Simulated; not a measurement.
# Cd2Pd6Te8, LDA: a self-consistent calculation at fixed positions

Program: an electronic-structure code (development build), plane waves with its own PAW datasets. The cell is a known structure type with other elements put in, at an estimated volume. It was generated, and needn't be a real material.

## Input

Lengths are in Å, energies in eV and positions fractional. Keys for the starting density, mixing and convergence are left out.

```yaml
crystal:
  lattice:
    - [7.17921475, 0.0, 0.0]
    - [0.0, 7.17921475, 0.0]
    - [0.0, 0.0, 7.17921475]
  atoms:
    - { symbol: Cd, position: [0.0, 0.0, 0.0] }
    - { symbol: Cd, position: [0.5, 0.5, 0.5] }
    - { symbol: Pd, position: [0.25, 0.0, 0.5] }
    - { symbol: Pd, position: [0.5, 0.75, 0.0] }
    - { symbol: Pd, position: [0.75, 0.0, 0.5] }
    - { symbol: Pd, position: [0.5, 0.25, 0.0] }
    - { symbol: Pd, position: [0.0, 0.5, 0.75] }
    - { symbol: Pd, position: [0.0, 0.5, 0.25] }
    - { symbol: Te, position: [0.25, 0.25, 0.25] }
    - { symbol: Te, position: [0.25, 0.75, 0.75] }
    - { symbol: Te, position: [0.75, 0.75, 0.25] }
    - { symbol: Te, position: [0.75, 0.25, 0.75] }
    - { symbol: Te, position: [0.75, 0.75, 0.75] }
    - { symbol: Te, position: [0.75, 0.25, 0.25] }
    - { symbol: Te, position: [0.25, 0.25, 0.75] }
    - { symbol: Te, position: [0.25, 0.75, 0.25] }
kpoints:
  mp_grid: { grid: [3, 3, 3], shift: [0.0, 0.0, 0.0] }
magnetization:
  spin_polarized: false
scf:
  occupations: { method: fermi_dirac }
  lower_state_search: "off"
hamiltonian:
  pseudopotentials: { kind: paw }
  xc: lda
basis:
  ecutwfc: 420
```

## Result

- Free energy: -111922.7580 eV per cell, -6995.1724 eV per atom (its zero depends on the PAW datasets)
- Energy extrapolated to zero smearing: -111922.5846 eV per cell
- Valence electrons: 276
- k-points at the start of the run: 4
- Spin: not polarised

Electrons near each atom are the smooth valence density's integral over a sphere (radii in Å: Cd 1.40, Pd 1.40, Te 1.40). The spheres may overlap, only waves up to 11 Å⁻¹ are summed, and the values aren't ionic charges.

| Atom | Electrons |
|---|---|
| Cd 1 | 18.70 |
| Cd 2 | 18.70 |
| Pd 3 | 17.53 |
| Pd 4 | 17.53 |
| Pd 5 | 17.53 |
| Pd 6 | 17.53 |
| Pd 7 | 17.53 |
| Pd 8 | 17.53 |
| Te 9 | 14.27 |
| Te 10 | 14.27 |
| Te 11 | 14.27 |
| Te 12 | 14.27 |
| Te 13 | 14.27 |
| Te 14 | 14.27 |
| Te 15 | 14.27 |
| Te 16 | 14.27 |

Long-wave Fourier components of the smooth valence density, as its integral over the cell times exp(-iG·r), in electrons:

| h k l | d, Å | Re | Im |
|---|---|---|---|
| 0 1 1 | 5.077 | 3.61 | 0.00 |
| 0 1 -1 | 5.077 | 3.61 | 0.00 |
| 1 0 1 | 5.077 | 3.61 | 0.00 |
| 1 0 -1 | 5.077 | 3.61 | 0.00 |
| 1 1 0 | 5.077 | 3.61 | 0.00 |
| 1 -1 0 | 5.077 | 3.61 | 0.00 |
| 0 0 2 | 3.590 | -29.7 | 0.00 |
| 0 2 0 | 3.590 | -29.7 | 0.00 |
| 2 0 0 | 3.590 | -29.7 | 0.00 |
| 0 1 2 | 3.211 | 49.0 | 0.00 |
| 0 1 -2 | 3.211 | 49.0 | 0.00 |
| 0 2 1 | 3.211 | -49.0 | 0.00 |
| 0 2 -1 | 3.211 | -49.0 | 0.00 |
| 1 0 2 | 3.211 | -49.0 | 0.00 |

This state isn't known to be the ground state.
